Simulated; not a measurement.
# I4Bi2Ge, PBE0: a self-consistent calculation at fixed positions

Program: an electronic-structure code (development build), plane waves with its own PAW datasets. The cell is a known structure type with other elements put in, at an estimated volume. It was generated, and needn't be a real material.

## Input

Lengths are in Å, energies in eV and positions fractional. Keys for the starting density, mixing and convergence are left out.

```yaml
crystal:
  lattice:
    - [4.560536, 0.0, 0.0]
    - [-2.280268, 3.949542, 0.0]
    - [-2.280268, 1.316514, 13.923136]
  atoms:
    - { symbol: I, position: [0.289, 0.711, 0.867] }
    - { symbol: I, position: [0.711, 0.289, 0.133] }
    - { symbol: Bi, position: [0.425, 0.575, 0.275] }
    - { symbol: Bi, position: [0.575, 0.425, 0.725] }
    - { symbol: Ge, position: [0.0, 0.0, 0.0] }
    - { symbol: I, position: [0.136, 0.864, 0.408] }
    - { symbol: I, position: [0.864, 0.136, 0.592] }
kpoints:
  mp_grid: { grid: [3, 3, 1], shift: [0, 0, 0] }
magnetization:
  spin_polarized: false
scf:
  occupations: { method: fermi_dirac }
hamiltonian:
  pseudopotentials: { kind: paw }
  xc: pbe0
basis:
  ecutwfc: 420
```

## Result

The hybrid ran on the mesh above. Its free energy and density were then corrected to a 5×5×2 mesh, by adding the change that a PBE run showed between the two meshes.

- Free energy: -59154.2339 eV per cell, -8450.6048 eV per atom (its zero depends on the PAW datasets)
- Valence electrons: 112
- k-points at the start of the run: 4
- Spin: not polarised

Electrons near each atom are the smooth valence density's integral over a sphere (radii in Å: I 1.40, Bi 1.40, Ge 1.40). The spheres may overlap, only waves up to 11 Å⁻¹ are summed, and the values aren't ionic charges.

| Atom | Electrons |
|---|---|
| I 1 | 15.02 |
| I 2 | 15.02 |
| Bi 3 | 12.62 |
| Bi 4 | 12.62 |
| Ge 5 | 12.36 |
| I 6 | 15.03 |
| I 7 | 15.03 |

Long-wave Fourier components of the smooth valence density, as its integral over the cell times exp(-iG·r), in electrons:

| h k l | d, Å | Re | Im |
|---|---|---|---|
| 0 0 1 | 13.923 | 3.62 | 0.00 |
| 0 0 2 | 6.962 | -2.65 | 0.00 |
| 0 0 3 | 4.641 | 4.51 | 0.00 |
| 0 1 0 | 3.932 | 3.37 | 0.00 |
| 1 0 0 | 3.932 | 3.37 | 0.00 |
| 1 -1 -1 | 3.932 | 3.37 | 0.00 |
| 0 1 1 | 3.881 | -2.38 | 0.00 |
| 1 0 -1 | 3.881 | -2.38 | 0.00 |
| 1 -1 0 | 3.881 | -2.33 | 0.00 |
| 0 1 -1 | 3.694 | -4.88 | 0.00 |
| 1 0 1 | 3.694 | -4.88 | 0.00 |
| 1 -1 -2 | 3.694 | -4.87 | 0.00 |
| 0 1 2 | 3.571 | -8.04 | 0.00 |
| 1 0 -2 | 3.571 | -8.04 | 0.00 |

This state isn't known to be the ground state.
